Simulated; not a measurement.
# Au2Se2, PBE: a self-consistent calculation at fixed positions

Program: an electronic-structure code (development build), plane waves with its own PAW datasets. The cell is a known structure type with other elements put in, at an estimated volume. It was generated, and needn't be a real material.

## Input

Lengths are in Å, energies in eV and positions fractional. Keys for the starting density, mixing and convergence are left out.

```yaml
crystal:
  lattice:
    - [2.861839, 2.723282, 0.0]
    - [2.861839, -2.723282, 0.0]
    - [0.929961, 0.0, -10.625253]
  atoms:
    - { symbol: Au, position: [0.8018, 0.8018, 0.3518] }
    - { symbol: Au, position: [0.1982, 0.1982, 0.6482] }
    - { symbol: Se, position: [0.7311, 0.7311, 0.5971] }
    - { symbol: Se, position: [0.2689, 0.2689, 0.4029] }
kpoints:
  mp_grid: { grid: [5, 5, 2], shift: [0.0, 0.0, 0.5] }
magnetization:
  spin_polarized: false
scf:
  occupations: { method: cold, width: 0.0299 }
  lower_state_search: "off"
hamiltonian:
  pseudopotentials: { kind: paw }
  xc: pbe
basis:
  ecutwfc: 420
```

## Result

- Free energy: -37234.9963 eV per cell, -9308.7491 eV per atom (its zero depends on the PAW datasets)
- Energy extrapolated to zero smearing: -37234.9958 eV per cell
- Valence electrons: 70
- k-points at the start of the run: 15
- Spin: not polarised

Electrons near each atom are the smooth valence density's integral over a sphere (radii in Å: Au 1.40, Se 1.40). The spheres may overlap, only waves up to 11 Å⁻¹ are summed, and the values aren't ionic charges.

| Atom | Electrons |
|---|---|
| Au 1 | 17.67 |
| Au 2 | 17.67 |
| Se 3 | 14.81 |
| Se 4 | 14.81 |

Long-wave Fourier components of the smooth valence density, as its integral over the cell times exp(-iG·r), in electrons:

| h k l | d, Å | Re | Im |
|---|---|---|---|
| 0 0 1 | 10.625 | -47.0 | 0.00 |
| 0 0 2 | 5.313 | 0.30 | 0.00 |
| 0 1 0 | 3.938 | 6.07 | 0.00 |
| 1 0 0 | 3.938 | 6.07 | 0.00 |
| 0 1 1 | 3.768 | 4.08 | 0.00 |
| 1 0 1 | 3.768 | 4.08 | 0.00 |
| 0 1 -1 | 3.623 | -9.56 | 0.00 |
| 1 0 -1 | 3.623 | -9.56 | 0.00 |
| 0 0 3 | 3.542 | 31.1 | 0.00 |
| 0 1 2 | 3.259 | -4.76 | 0.00 |
| 1 0 2 | 3.259 | -4.76 | 0.00 |
| 0 1 -2 | 3.076 | -1.81 | 0.00 |
| 1 0 -2 | 3.076 | -1.81 | 0.00 |
| 1 1 0 | 2.851 | -38.0 | 0.00 |

This state isn't known to be the ground state.
